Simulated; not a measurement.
# Nb2P2, PBE: a self-consistent calculation at fixed positions

Program: an electronic-structure code (development build), plane waves with its own PAW datasets. The cell is strained, with displaced atoms. It was generated, and needn't be a real material.

## Input

Lengths are in Å, energies in eV and positions fractional. Keys for the starting density, mixing and convergence are left out.

```yaml
crystal:
  lattice:
    - [0.033704, 3.322308, 0.006796]
    - [3.358395, 0.033704, 0.036553]
    - [1.633498, 1.666376, -5.706159]
  atoms:
    - { symbol: Nb, position: [0.92021, 0.008653, 0.991227] }
    - { symbol: Nb, position: [0.744238, 0.232601, 0.470026] }
    - { symbol: P, position: [0.396995, 0.4118, 0.070904] }
    - { symbol: P, position: [0.28656, 0.773007, 0.491746] }
kpoints:
  mp_grid: { grid: [6, 6, 3], shift: [0.5, 0.5, 0.5] }
magnetization:
  spin_polarized: false
scf:
  occupations: { method: fermi_dirac }
  lower_state_search: "off"
hamiltonian:
  pseudopotentials: { kind: paw }
  xc: pbe
basis:
  ecutwfc: 420
```

## Result

- Free energy: -10616.4167 eV per cell, -2654.1042 eV per atom (its zero depends on the PAW datasets)
- Energy extrapolated to zero smearing: -10616.3860 eV per cell
- Valence electrons: 36
- k-points at the start of the run: 54
- Spin: not polarised

Electrons near each atom are the smooth valence density's integral over a sphere (radii in Å: Nb 1.40, P 1.39). The spheres may overlap, only waves up to 11 Å⁻¹ are summed, and the values aren't ionic charges.

| Atom | Electrons |
|---|---|
| Nb 1 | 11.68 |
| Nb 2 | 11.87 |
| P 3 | 5.22 |
| P 4 | 5.29 |

Long-wave Fourier components of the smooth valence density, as its integral over the cell times exp(-iG·r), in electrons:

| h k l | d, Å | Re | Im |
|---|---|---|---|
| 0 0 1 | 5.727 | -0.18 | -3.22 |
| 0 1 0 | 3.241 | 6.76 | -6.81 |
| 0 1 1 | 3.203 | 2.85 | 4.63 |
| 1 0 0 | 3.193 | 3.95 | 7.63 |
| 1 0 1 | 3.187 | 6.21 | -1.73 |
| 0 0 2 | 2.863 | 15.1 | 2.00 |
| 0 1 -1 | 2.549 | 5.09 | 2.80 |
| 1 0 -1 | 2.511 | 3.84 | -2.84 |
| 1 0 2 | 2.501 | 0.98 | 7.16 |
| 0 1 2 | 2.494 | 6.94 | -3.11 |
| 1 1 1 | 2.385 | -0.52 | 1.68 |
| 1 -1 0 | 2.338 | -0.76 | 3.02 |
| 1 1 0 | 2.216 | 9.19 | 2.90 |
| 1 1 2 | 2.188 | 8.55 | 4.47 |

This state isn't known to be the ground state.
